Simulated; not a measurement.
# Cd2Cu2F8, r2SCAN: a self-consistent calculation at fixed positions

Program: an electronic-structure code (development build), plane waves with its own PAW datasets. The cell is strained, with displaced atoms. It was generated, and needn't be a real material.

## Input

Lengths are in Å, energies in eV and positions fractional. Keys for the starting density, mixing and convergence are left out.

```yaml
crystal:
  lattice:
    - [0.033913, 5.262102, 0.05168]
    - [5.11451, 0.033913, 0.184661]
    - [2.395373, 2.597956, -4.977041]
  atoms:
    - { symbol: Cd, position: [0.280561, 0.27271, 0.493892] }
    - { symbol: Cd, position: [0.739072, 0.756472, 0.490101] }
    - { symbol: Cu, position: [0.459983, 0.955833, 0.036717] }
    - { symbol: Cu, position: [0.021676, 0.491016, 0.985661] }
    - { symbol: F, position: [0.820548, 0.308186, 0.766954] }
    - { symbol: F, position: [0.312243, 0.407145, 0.75097] }
    - { symbol: F, position: [0.457441, 0.949066, 0.741477] }
    - { symbol: F, position: [0.929788, 0.802067, 0.740288] }
    - { symbol: F, position: [0.703821, 0.535278, 0.241499] }
    - { symbol: F, position: [0.154372, 0.684989, 0.253948] }
    - { symbol: F, position: [0.069615, 0.193622, 0.244965] }
    - { symbol: F, position: [0.604702, 0.035927, 0.25853] }
kpoints:
  mp_grid: { grid: [4, 4, 4], shift: [0.5, 0.0, 0.5] }
magnetization:
  spin_polarized: false
scf:
  occupations: { method: fermi_dirac }
  lower_state_search: "off"
hamiltonian:
  pseudopotentials: { kind: paw }
  xc: r2scan
basis:
  ecutwfc: 500
```

## Result

- Free energy: -36276.6930 eV per cell, -3023.0577 eV per atom (its zero depends on the PAW datasets)
- Energy extrapolated to zero smearing: -36276.5666 eV per cell
- Valence electrons: 134
- k-points at the start of the run: 32
- Spin: not polarised

Electrons near each atom are the smooth valence density's integral over a sphere (radii in Å: Cd 1.40, Cu 1.40, F 0.96). The spheres may overlap, only waves up to 11 Å⁻¹ are summed, and the values aren't ionic charges.

| Atom | Electrons |
|---|---|
| Cd 1 | 18.68 |
| Cd 2 | 18.86 |
| Cu 3 | 19.06 |
| Cu 4 | 19.40 |
| F 5 | 6.70 |
| F 6 | 6.83 |
| F 7 | 6.79 |
| F 8 | 6.72 |
| F 9 | 6.79 |
| F 10 | 6.80 |
| F 11 | 6.74 |
| F 12 | 6.80 |

Long-wave Fourier components of the smooth valence density, as its integral over the cell times exp(-iG·r), in electrons:

| h k l | d, Å | Re | Im |
|---|---|---|---|
| 0 0 1 | 5.085 | -0.55 | -4.00 |
| 1 0 0 | 4.709 | -1.43 | -3.04 |
| 0 1 0 | 4.698 | -2.06 | 2.16 |
| 1 0 1 | 4.637 | 6.23 | -3.08 |
| 0 1 1 | 4.438 | 2.22 | -2.21 |
| 1 1 1 | 3.686 | -6.60 | -11.2 |
| 1 -1 0 | 3.642 | -7.87 | 4.45 |
| 1 1 0 | 3.080 | -56.8 | -0.36 |
| 1 -1 1 | 3.015 | -54.5 | 4.24 |
| 0 1 -1 | 2.921 | -2.86 | 5.48 |
| 1 -1 -1 | 2.909 | -54.2 | 0.53 |
| 1 1 2 | 2.897 | -51.5 | -1.74 |
| 1 0 -1 | 2.874 | 3.80 | -7.40 |
| 1 0 2 | 2.825 | -6.28 | 1.06 |

This state isn't known to be the ground state.
